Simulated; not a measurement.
# S2CuSc, PBE: a self-consistent calculation at fixed positions

Program: an electronic-structure code (development build), plane waves with its own PAW datasets. The cell is strained, with displaced atoms. It was generated, and needn't be a real material.

## Input

Lengths are in Å, energies in eV and positions fractional. Keys for the starting density, mixing and convergence are left out.

```yaml
crystal:
  lattice:
    - [1.857988, 3.188615, 0.014705]
    - [-1.789679, 3.149177, -0.038711]
    - [0.08725, -0.022639, 5.932071]
  atoms:
    - { symbol: S, position: [0.397983, 0.304657, 0.761556] }
    - { symbol: S, position: [0.607236, 0.711179, 0.249985] }
    - { symbol: Cu, position: [0.265734, 0.339757, 0.393511] }
    - { symbol: Sc, position: [0.910201, 0.986936, 0.972907] }
kpoints:
  mp_grid: { grid: [6, 6, 3], shift: [0.0, 0.5, 0.5] }
magnetization:
  spin_polarized: false
scf:
  occupations: { method: fermi_dirac }
  lower_state_search: "off"
hamiltonian:
  pseudopotentials: { kind: paw }
  xc: pbe
basis:
  ecutwfc: 420
```

## Result

- Free energy: -10569.0988 eV per cell, -2642.2747 eV per atom (its zero depends on the PAW datasets)
- Energy extrapolated to zero smearing: -10569.0987 eV per cell
- Valence electrons: 42
- k-points at the start of the run: 54
- Spin: not polarised

Electrons near each atom are the smooth valence density's integral over a sphere (radii in Å: S 1.32, Cu 1.40, Sc 1.40). The spheres may overlap, only waves up to 11 Å⁻¹ are summed, and the values aren't ionic charges.

| Atom | Electrons |
|---|---|
| S 1 | 5.68 |
| S 2 | 5.66 |
| Cu 3 | 18.93 |
| Sc 4 | 9.98 |

Long-wave Fourier components of the smooth valence density, as the integral over the cell of the density times exp(-iG·r), in electrons:

| h k l | d, Å | Re | Im |
|---|---|---|---|
| 0 0 1 | 5.930 | -4.34 | -9.31 |
| 1 0 0 | 3.190 | -0.59 | -11.2 |
| 1 1 0 | 3.168 | -8.55 | 13.3 |
| 0 1 0 | 3.131 | -3.03 | -11.9 |
| 0 0 2 | 2.965 | 4.07 | 16.6 |
| 1 0 1 | 2.835 | -0.53 | 15.8 |
| 1 1 -1 | 2.804 | 13.0 | -11.1 |
| 0 1 -1 | 2.803 | 14.7 | 4.21 |
| 1 1 1 | 2.785 | 13.7 | 4.98 |
| 1 0 -1 | 2.784 | 12.2 | 12.4 |
| 0 1 1 | 2.736 | 8.39 | 14.9 |
| 1 0 2 | 2.196 | 16.5 | -0.63 |
| 0 1 -2 | 2.185 | -6.71 | 2.82 |
| 1 1 -2 | 2.174 | 10.5 | 12.3 |

This state isn't known to be the ground state.
